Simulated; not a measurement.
# Ge2Mn2P2F2, PBE with spin-orbit coupling: a self-consistent calculation at fixed positions

Program: an electronic-structure code (development build), plane waves with its own PAW datasets. The cell is a known structure type with other elements put in, at an estimated volume. It was generated, and needn't be a real material.

## Input

Lengths are in Å, energies in eV and positions fractional. Keys for the starting density, mixing and convergence are left out.

```yaml
crystal:
  lattice:
    - [3.851362, 0.0, 0.0]
    - [0.0, 3.851362, 0.0]
    - [0.0, 0.0, 8.758312]
  atoms:
    - { symbol: Ge, position: [0.25, 0.25, 0.33343] }
    - { symbol: Ge, position: [0.75, 0.75, 0.66657] }
    - { symbol: Mn, position: [0.25, 0.75, 0.0], spin: 4.5, spin_axis: [0.0, 0.0, 1.0] }
    - { symbol: Mn, position: [0.75, 0.25, 0.0], spin: 4.5, spin_axis: [0.0, 0.0, 1.0] }
    - { symbol: P, position: [0.75, 0.75, 0.1444] }
    - { symbol: P, position: [0.25, 0.25, 0.8556] }
    - { symbol: F, position: [0.25, 0.75, 0.5] }
    - { symbol: F, position: [0.75, 0.25, 0.5] }
kpoints:
  mp_grid: { grid: [5, 5, 2], shift: [0.0, 0.0, 0.0] }
magnetization:
  noncollinear: true
  spin_orbit: true
scf:
  occupations: { method: fermi_dirac }
hamiltonian:
  pseudopotentials: { kind: paw_fr }
  xc: pbe
basis:
  ecutwfc: 420
```

## Result

- Free energy: -19516.2115 eV per cell, -2439.5264 eV per atom (its zero depends on the PAW datasets)
- Energy extrapolated to zero smearing: -19516.1365 eV per cell
- Valence electrons: 82
- k-points at the start of the run: 12
- Spin: spinor wavefunctions
- Total spin moment of the cell: about (0.0, 0.0, 3.1) μB

Electrons near each atom are the smooth valence density's integral over a sphere (radii in Å: Ge 1.40, Mn 1.40, P 1.39, F 0.96). The spheres may overlap, only waves up to 11 Å⁻¹ are summed, and the values aren't ionic charges. The spin moments are the program's own, under a smooth weight round each atom that overlaps its neighbours', so an atom can show some of a neighbour's spin and they needn't add up to the total.

| Atom | Electrons | Spin moment (x, y, z), μB |
|---|---|---|
| Ge 1 | 12.21 | 0.00, 0.00, -0.02 |
| Ge 2 | 12.21 | 0.00, 0.00, -0.02 |
| Mn 3 | 14.89 | 0.00, 0.00, 1.53 |
| Mn 4 | 14.89 | 0.00, 0.00, 1.53 |
| P 5 | 4.82 | 0.00, 0.00, 0.00 |
| P 6 | 4.82 | 0.00, 0.00, 0.00 |
| F 7 | 6.63 | 0.00, 0.00, -0.01 |
| F 8 | 6.63 | 0.00, 0.00, -0.01 |

Long-wave Fourier components of the smooth valence density, as its integral over the cell times exp(-iG·r), in electrons:

| h k l | d, Å | Re | Im |
|---|---|---|---|
| 0 0 1 | 8.758 | 7.24 | 0.00 |
| 0 0 2 | 4.379 | 24.6 | 0.00 |
| 0 1 1 | 3.526 | -14.1 | 0.00 |
| 0 1 -1 | 3.526 | 14.1 | 0.00 |
| 1 0 1 | 3.526 | -14.1 | 0.00 |
| 1 0 -1 | 3.526 | 14.1 | 0.00 |
| 0 0 3 | 2.919 | 25.4 | 0.00 |
| 0 1 2 | 2.892 | 19.3 | 0.00 |
| 0 1 -2 | 2.892 | -19.3 | 0.00 |
| 1 0 2 | 2.892 | 19.3 | 0.00 |
| 1 0 -2 | 2.892 | -19.3 | 0.00 |
| 1 1 0 | 2.723 | 9.01 | 0.00 |
| 1 -1 0 | 2.723 | -9.01 | 0.00 |
| 1 1 1 | 2.600 | 16.0 | 0.00 |

A later search on this cell and these settings reached a state 2.3 meV per atom lower, so the state above isn't the ground state.
